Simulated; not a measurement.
# NiF6Pd, PBE +U: a self-consistent calculation at fixed positions

Program: an electronic-structure code (development build), plane waves with its own PAW datasets. The cell is a crystal's, with a point defect. It was generated, and needn't be a real material.

## Input

Lengths are in Å, energies in eV and positions fractional. Keys for the starting density, mixing and convergence are left out.

```yaml
crystal:
  lattice:
    - [4.911077, 0.275183, -0.089451]
    - [-2.217223, 4.092247, -0.084565]
    - [-2.458838, 1.134268, 4.637222]
  atoms:
    - { symbol: Ni, position: [0.501269, 0.50086, 0.507386], spin: 2.0 }
    - { symbol: F, position: [0.244676, 0.124569, 0.744432], spin: 0.0 }
    - { symbol: F, position: [0.890331, 0.368911, 0.771461], spin: 0.0 }
    - { symbol: F, position: [0.62863, 0.757385, 0.748921], spin: 0.0 }
    - { symbol: F, position: [0.738182, 0.862754, 0.253321], spin: 0.0 }
    - { symbol: F, position: [0.124803, 0.635792, 0.249005], spin: 0.0 }
    - { symbol: F, position: [0.37512, 0.24388, 0.254543], spin: 0.0 }
    - { symbol: Pd, position: [0.012532, 0.009278, 0.99393], spin: 1.0 }
kpoints:
  mp_grid: { grid: [4, 5, 4], shift: [0.0, 0.0, 0.0] }
magnetization:
  spin_polarized: true
scf:
  occupations: { method: fermi_dirac }
  lower_state_search: "off"
hamiltonian:
  pseudopotentials: { kind: paw }
  xc: pbe
  hubbard:
    projectors: all-electron-ortho-atomic
    sites: [{ species: Ni, l: d, u: 4.12, j: 0.99 }]
total_charge: -1
basis:
  ecutwfc: 420
```

## Result

- Free energy: -17650.4184 eV per cell, -2206.3023 eV per atom (its zero depends on the PAW datasets)
- Energy extrapolated to zero smearing: -17650.4060 eV per cell
- Valence electrons: 79
- k-points at the start of the run: 42
- Spin: collinear
- Total spin moment of the cell: about 1.0 μB

Electrons near each atom are the smooth valence density's integral over a sphere (radii in Å: Ni 1.38, F 0.96, Pd 1.40). The spheres may overlap, only waves up to 11 Å⁻¹ are summed, and the values aren't ionic charges. The spin moments are the program's own, from other spheres that don't overlap.

| Atom | Electrons | Spin moment, μB |
|---|---|---|
| Ni 1 | 18.25 | 1.56 |
| F 2 | 6.77 | -0.08 |
| F 3 | 6.84 | 0.02 |
| F 4 | 6.82 | -0.01 |
| F 5 | 6.73 | -0.05 |
| F 6 | 6.81 | 0.03 |
| F 7 | 6.81 | -0.01 |
| Pd 8 | 18.46 | -0.45 |

Eigenvalues of the Hubbard occupation matrices (spin up; spin down):

- Ni 1 3d: 0.97 0.98 1.00 1.00 1.00; 0.14 0.18 0.99 1.00 1.00

Long-wave Fourier components of the smooth valence density, as its integral over the cell times exp(-iG·r), in electrons:

| h k l | d, Å | Re | Im |
|---|---|---|---|
| 0 0 1 | 4.628 | -0.73 | 1.16 |
| 1 0 0 | 4.162 | -1.07 | -1.29 |
| 0 1 0 | 4.090 | -0.54 | -0.23 |
| 1 -1 -1 | 3.873 | -1.07 | -1.44 |
| 1 0 -1 | 3.846 | 33.2 | -1.41 |
| 0 1 1 | 3.508 | 31.7 | -1.07 |
| 1 -1 0 | 3.492 | 31.7 | 0.16 |
| 0 1 -1 | 2.755 | 17.9 | -1.10 |
| 1 0 1 | 2.661 | 19.8 | 0.37 |
| 1 -1 -2 | 2.629 | 18.6 | 1.01 |
| 1 1 0 | 2.556 | 7.56 | -2.11 |
| 2 -1 -1 | 2.443 | 8.71 | -1.16 |
| 1 0 -2 | 2.419 | -1.54 | -2.88 |
| 1 -2 -1 | 2.323 | 7.83 | 0.19 |

This state isn't known to be the ground state.
